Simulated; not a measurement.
# Tl2Na2, PBE with spin-orbit coupling: a self-consistent calculation at fixed positions

Program: an electronic-structure code (development build), plane waves with its own PAW datasets. The cell matches entry 1522845 of the Crystallography Open Database, at 0.984 times its volume per atom.

## Input

Lengths are in Å, energies in eV and positions fractional. Keys for the starting density, mixing and convergence are left out.

```yaml
crystal:
  lattice:
    - [0.0, 3.711537, 3.711537]
    - [3.711537, 0.0, 3.711537]
    - [3.711537, 3.711537, 0.0]
  atoms:
    - { symbol: Tl, position: [0.5, 0.5, 0.5] }
    - { symbol: Tl, position: [0.75, 0.75, 0.75] }
    - { symbol: Na, position: [0.0, 0.0, 0.0] }
    - { symbol: Na, position: [0.25, 0.25, 0.25] }
kpoints:
  mp_grid: { grid: [4, 4, 4], shift: [0.0, 0.0, 0.0] }
magnetization:
  noncollinear: true
  spin_orbit: true
scf:
  occupations: { method: gaussian, width: 0.1507 }
hamiltonian:
  pseudopotentials: { kind: paw_fr }
  xc: pbe
basis:
  ecutwfc: 420
```

## Result

- Free energy: -25933.2820 eV per cell, -6483.3205 eV per atom (its zero depends on the PAW datasets)
- Energy extrapolated to zero smearing: -25933.2776 eV per cell
- Valence electrons: 44
- k-points at the start of the run: 8
- Spin: spinor wavefunctions, with every site's spin moment under 0.01 μB

Electrons near each atom are the smooth valence density's integral over a sphere (radii in Å: Tl 1.40, Na 1.40). The spheres may overlap, only waves up to 11 Å⁻¹ are summed, and the values aren't ionic charges.

| Atom | Electrons |
|---|---|
| Tl 1 | 11.34 |
| Tl 2 | 11.34 |
| Na 3 | 8.28 |
| Na 4 | 8.28 |

Long-wave Fourier components of the smooth valence density, as its integral over the cell times exp(-iG·r), in electrons:

| h k l | d, Å | Re | Im |
|---|---|---|---|
| 0 0 1 | 4.286 | -1.90 | 1.90 |
| 0 1 0 | 4.286 | -1.90 | 1.90 |
| 1 0 0 | 4.286 | -1.90 | 1.90 |
| 1 1 1 | 4.286 | -1.90 | -1.90 |
| 0 1 -1 | 2.624 | 24.2 | 0.00 |
| 1 0 -1 | 2.624 | 24.2 | 0.00 |
| 1 1 2 | 2.624 | 24.2 | 0.00 |
| 1 2 1 | 2.624 | 24.2 | 0.00 |
| 1 -1 0 | 2.624 | 24.2 | 0.00 |
| 2 1 1 | 2.624 | 24.2 | 0.00 |
| 0 1 2 | 2.238 | 1.17 | 1.17 |
| 0 2 1 | 2.238 | 1.17 | 1.17 |
| 1 0 2 | 2.238 | 1.17 | 1.17 |
| 1 1 -1 | 2.238 | 1.17 | -1.17 |

This state isn't known to be the ground state.
